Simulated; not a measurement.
# Na2S4Sb2, r2SCAN: a self-consistent calculation at fixed positions

Program: an electronic-structure code (development build), plane waves with its own PAW datasets. The cell is disordered. It was generated, and needn't be a real material.

## Input

Lengths are in Å, energies in eV and positions fractional. Keys for the starting density, mixing and convergence are left out.

```yaml
crystal:
  lattice:
    - [6.550664, -0.599282, 0.928463]
    - [0.516624, 5.469706, 0.905259]
    - [0.449502, -1.336943, 5.584684]
  atoms:
    - { symbol: Na, position: [0.827608, 0.365457, 0.486354] }
    - { symbol: Na, position: [0.347496, 0.198983, 0.412685] }
    - { symbol: S, position: [0.008978, 0.851275, 0.3907] }
    - { symbol: S, position: [0.74602, 0.813683, 0.113699] }
    - { symbol: Sb, position: [0.20672, 0.678765, 0.780799] }
    - { symbol: Sb, position: [0.012311, 0.189841, 0.927415] }
    - { symbol: S, position: [0.45696, 0.298075, 0.891828] }
    - { symbol: S, position: [0.613908, 0.861651, 0.624649] }
kpoints:
  mp_grid: { grid: [3, 3, 3], shift: [0.5, 0.5, 0.5] }
magnetization:
  spin_polarized: false
scf:
  occupations: { method: fermi_dirac }
  lower_state_search: "off"
hamiltonian:
  pseudopotentials: { kind: paw }
  xc: r2scan
basis:
  ecutwfc: 500
```

## Result

- Free energy: -19598.3990 eV per cell, -2449.7999 eV per atom (its zero depends on the PAW datasets)
- Energy extrapolated to zero smearing: -19598.3283 eV per cell
- Valence electrons: 72
- k-points at the start of the run: 14
- Spin: not polarised

Electrons near each atom are the smooth valence density's integral over a sphere (radii in Å: Na 1.40, S 1.32, Sb 1.40). The spheres may overlap, only waves up to 11 Å⁻¹ are summed, and the values aren't ionic charges.

| Atom | Electrons |
|---|---|
| Na 1 | 8.20 |
| Na 2 | 8.19 |
| S 3 | 5.05 |
| S 4 | 4.97 |
| Sb 5 | 12.85 |
| Sb 6 | 12.88 |
| S 7 | 5.09 |
| S 8 | 5.01 |

Long-wave Fourier components of the smooth valence density, as the integral over the cell of the density times exp(-iG·r), in electrons:

| h k l | d, Å | Re | Im |
|---|---|---|---|
| 1 0 0 | 6.454 | 11.8 | -6.32 |
| 0 0 1 | 5.587 | -0.76 | 13.1 |
| 0 1 0 | 5.552 | 2.74 | -6.58 |
| 1 0 1 | 4.824 | 17.1 | -1.28 |
| 1 1 0 | 4.298 | 2.12 | -0.25 |
| 1 -1 0 | 4.125 | -0.89 | 2.95 |
| 0 1 -1 | 4.086 | 6.94 | 4.65 |
| 0 1 1 | 3.805 | -2.44 | -4.93 |
| 1 0 -1 | 3.804 | -2.44 | -6.40 |
| 1 -1 1 | 3.697 | -2.56 | 2.25 |
| 1 1 1 | 3.588 | 4.72 | 9.86 |
| 1 1 -1 | 3.251 | 6.73 | -10.4 |
| 2 0 0 | 3.227 | -1.82 | 3.92 |
| 2 0 1 | 3.132 | 19.5 | -10.2 |

This state isn't known to be the ground state.
